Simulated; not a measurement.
# Ga4Ce2Mn2, PBE: a self-consistent calculation at fixed positions

Program: an electronic-structure code (development build), plane waves with its own PAW datasets. The cell is a known structure type with other elements put in, then strained and with its atoms displaced. It was generated, and needn't be a real material.

## Input

Lengths are in Å, energies in eV and positions fractional. Keys for the starting density, mixing and convergence are left out.

```yaml
crystal:
  lattice:
    - [4.149395, -0.184071, -0.028309]
    - [2.466959, -8.667569, -0.128945]
    - [0.02778, -0.052859, -4.02109]
  atoms:
    - { symbol: Ga, position: [0.543209, 0.076218, 0.725519] }
    - { symbol: Ga, position: [0.53334, 0.924173, 0.307471] }
    - { symbol: Ce, position: [0.130683, 0.804485, 0.705903] }
    - { symbol: Ce, position: [0.916847, 0.216486, 0.22879] }
    - { symbol: Ga, position: [0.323621, 0.372253, 0.739966] }
    - { symbol: Ga, position: [0.672883, 0.657252, 0.243809] }
    - { symbol: Mn, position: [0.743883, 0.50607, 0.691986] }
    - { symbol: Mn, position: [0.249503, 0.521704, 0.243613] }
kpoints:
  mp_grid: { grid: [5, 2, 5], shift: [0.0, 0.5, 0.0] }
magnetization:
  spin_polarized: true
scf:
  occupations: { method: fermi_dirac, width: 0.0181 }
hamiltonian:
  pseudopotentials: { kind: paw }
  xc: pbe
basis:
  ecutwfc: 420
```

## Result

- Free energy: -36081.6327 eV per cell, -4510.2041 eV per atom (its zero depends on the PAW datasets)
- Energy extrapolated to zero smearing: -36081.6287 eV per cell
- Valence electrons: 106
- k-points at the start of the run: 25
- Spin: collinear
- Total spin moment of the cell: about 0.1 μB

Electrons near each atom are the smooth valence density's integral over a sphere (radii in Å: Ga 1.40, Ce 1.40, Mn 1.40). The spheres may overlap, only waves up to 11 Å⁻¹ are summed, and the values aren't ionic charges. The spin moments are the program's own, from other spheres that don't overlap.

| Atom | Electrons | Spin moment, μB |
|---|---|---|
| Ga 1 | 12.42 | 0.00 |
| Ga 2 | 12.55 | 0.00 |
| Ce 3 | 9.43 | -0.10 |
| Ce 4 | 9.38 | 0.12 |
| Ga 5 | 12.61 | 0.00 |
| Ga 6 | 12.79 | 0.00 |
| Mn 7 | 14.76 | -2.32 |
| Mn 8 | 14.69 | 2.47 |

Long-wave Fourier components of the smooth valence density, as its integral over the cell times exp(-iG·r), in electrons:

| h k l | d, Å | Re | Im |
|---|---|---|---|
| 0 1 0 | 8.548 | -16.1 | 3.51 |
| 0 2 0 | 4.274 | 19.8 | -1.80 |
| 1 1 0 | 4.105 | -13.7 | 2.57 |
| 0 0 1 | 4.020 | -10.4 | -0.43 |
| 1 0 0 | 3.941 | -19.7 | 3.26 |
| 0 1 1 | 3.674 | 13.2 | -2.27 |
| 0 1 -1 | 3.602 | -15.4 | -2.95 |
| 1 2 0 | 3.500 | 2.00 | 0.80 |
| 1 -1 0 | 3.213 | -2.68 | 6.23 |
| 0 2 1 | 2.966 | -15.3 | 0.67 |
| 1 1 1 | 2.898 | -6.19 | 4.79 |
| 0 2 -1 | 2.891 | 3.77 | -6.95 |
| 0 3 0 | 2.849 | -7.31 | 1.93 |
| 1 1 -1 | 2.847 | 12.8 | -0.24 |

This state isn't known to be the ground state. An open f shell has many self-consistent states, and a run often ends in a higher one.
